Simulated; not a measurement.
# NaRhRb2F6, r2SCAN: a self-consistent calculation at fixed positions

Program: an electronic-structure code (development build), plane waves with its own PAW datasets. The cell is a slab in vacuum. It was generated, and needn't be a real material.

## Input

Lengths are in Å, energies in eV and positions fractional. Keys for the starting density, mixing and convergence are left out.

```yaml
crystal:
  lattice:
    - [6.175725, 0.0, 0.0]
    - [0.272696, 6.278373, 0.0]
    - [0.0, 0.0, 19.25188406]
  atoms:
    - { symbol: Na, position: [0.113503, 0.877847, 0.55515774] }
    - { symbol: Rh, position: [0.616256, 0.37742, 0.55848477] }
    - { symbol: Rb, position: [0.102519, 0.389758, 0.4627777] }
    - { symbol: Rb, position: [0.635333, 0.871256, 0.45825901] }
    - { symbol: F, position: [0.829314, 0.599033, 0.55525927] }
    - { symbol: F, position: [0.345293, 0.587518, 0.55250603] }
    - { symbol: F, position: [0.371611, 0.138685, 0.55060836] }
    - { symbol: F, position: [0.837429, 0.153825, 0.55317663] }
    - { symbol: F, position: [0.074354, 0.873656, 0.44151523] }
    - { symbol: F, position: [0.603663, 0.401533, 0.45619526] }
kpoints:
  mp_grid: { grid: [3, 3, 1], shift: [0.5, 0.5, 0.0] }
magnetization:
  spin_polarized: false
scf:
  occupations: { method: fermi_dirac }
  lower_state_search: "off"
hamiltonian:
  pseudopotentials: { kind: paw }
  xc: r2scan
efield:
  axis: 3
  dipole_correction: true
  amplitude: -0.13
basis:
  ecutwfc: 500
```

## Result

- Free energy: -19324.0488 eV per cell, -1932.4049 eV per atom (its zero depends on the PAW datasets)
- Energy extrapolated to zero smearing: -19324.0435 eV per cell
- Valence electrons: 86
- k-points at the start of the run: 5
- Spin: not polarised

Electrons near each atom are the smooth valence density's integral over a sphere (radii in Å: Na 1.40, Rh 1.40, Rb 1.40, F 0.96). The spheres may overlap, only waves up to 11 Å⁻¹ are summed, and the values aren't ionic charges.

| Atom | Electrons |
|---|---|
| Na 1 | 8.32 |
| Rh 2 | 16.23 |
| Rb 3 | 7.48 |
| Rb 4 | 7.47 |
| F 5 | 6.72 |
| F 6 | 6.70 |
| F 7 | 6.68 |
| F 8 | 6.74 |
| F 9 | 6.69 |
| F 10 | 6.66 |

Long-wave Fourier components of the smooth valence density, as its integral over the cell times exp(-iG·r), in electrons:

| h k l | d, Å | Re | Im |
|---|---|---|---|
| 0 0 1 | 19.252 | -80.7 | 9.44 |
| 0 0 2 | 9.626 | 65.8 | -17.2 |
| 0 0 3 | 6.417 | -44.1 | 22.1 |
| 0 1 0 | 6.278 | -9.01 | -6.25 |
| 1 0 0 | 6.170 | -4.74 | 7.66 |
| 0 1 1 | 5.969 | 12.2 | 2.74 |
| 0 1 -1 | 5.969 | 4.77 | 9.13 |
| 1 0 1 | 5.875 | 2.60 | -10.3 |
| 1 0 -1 | 5.875 | 6.35 | -3.92 |
| 0 1 2 | 5.259 | -13.7 | 0.56 |
| 0 1 -2 | 5.259 | -0.37 | -10.7 |
| 1 0 2 | 5.194 | -0.51 | 11.2 |
| 1 0 -2 | 5.194 | -7.00 | -0.09 |
| 0 0 4 | 4.813 | 19.6 | -23.4 |

This state isn't known to be the ground state.
